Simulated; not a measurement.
# CaYHg6, PBE: a self-consistent calculation at fixed positions

Program: an electronic-structure code (development build), plane waves with its own PAW datasets. The cell is a crystal's, with a point defect. It was generated, and needn't be a real material.

## Input

Lengths are in Å, energies in eV and positions fractional. Keys for the starting density, mixing and convergence are left out.

```yaml
crystal:
  lattice:
    - [3.15782, 5.499143, 0.037027]
    - [-3.202098, 5.524707, 0.051837]
    - [-0.011027, 0.038199, 4.745781]
  atoms:
    - { symbol: Ca, position: [0.370847, 0.322924, 0.169951] }
    - { symbol: "Y", position: [0.646376, 0.689618, 0.756404] }
    - { symbol: Hg, position: [0.838878, 0.814263, 0.23428] }
    - { symbol: Hg, position: [0.142423, 0.716721, 0.781433] }
    - { symbol: Hg, position: [0.353874, 0.822451, 0.299435] }
    - { symbol: Hg, position: [0.177885, 0.181188, 0.768204] }
    - { symbol: Hg, position: [0.856369, 0.343283, 0.293099] }
    - { symbol: Hg, position: [0.665762, 0.154805, 0.779384] }
kpoints:
  mp_grid: { grid: [4, 3, 4], shift: [0.0, 0.5, 0.5] }
magnetization:
  spin_polarized: false
scf:
  occupations: { method: fermi_dirac }
  lower_state_search: "off"
hamiltonian:
  pseudopotentials: { kind: paw }
  xc: pbe
basis:
  ecutwfc: 420
```

## Result

- Free energy: -88546.3972 eV per cell, -11068.2997 eV per atom (its zero depends on the PAW datasets)
- Energy extrapolated to zero smearing: -88546.3375 eV per cell
- Valence electrons: 141
- k-points at the start of the run: 24
- Spin: not polarised

Electrons near each atom are the smooth valence density's integral over a sphere (radii in Å: Ca 1.40, Y 1.40, Hg 1.40). The spheres may overlap, only waves up to 11 Å⁻¹ are summed, and the values aren't ionic charges.

| Atom | Electrons |
|---|---|
| Ca 1 | 8.78 |
| Y 2 | 9.05 |
| Hg 3 | 18.77 |
| Hg 4 | 18.75 |
| Hg 5 | 18.76 |
| Hg 6 | 18.74 |
| Hg 7 | 18.70 |
| Hg 8 | 18.79 |

Long-wave Fourier components of the smooth valence density, as its integral over the cell times exp(-iG·r), in electrons:

| h k l | d, Å | Re | Im |
|---|---|---|---|
| 0 1 0 | 5.528 | 11.4 | 4.54 |
| 1 1 0 | 5.511 | 3.38 | -1.79 |
| 1 0 0 | 5.490 | 8.14 | 1.26 |
| 0 0 1 | 4.745 | 4.33 | 1.99 |
| 1 1 1 | 3.625 | -18.8 | 17.1 |
| 0 1 1 | 3.622 | 14.5 | 4.15 |
| 1 0 1 | 3.597 | 14.4 | -1.72 |
| 1 0 -1 | 3.583 | -14.6 | -1.93 |
| 0 1 -1 | 3.579 | -12.7 | -10.1 |
| 1 1 -1 | 3.568 | 12.1 | 12.3 |
| 1 2 0 | 3.192 | -12.4 | 10.7 |
| 1 -1 0 | 3.180 | -13.6 | -3.32 |
| 2 1 0 | 3.171 | -15.4 | -2.64 |
| 0 2 0 | 2.764 | -48.6 | 4.79 |

This state isn't known to be the ground state.
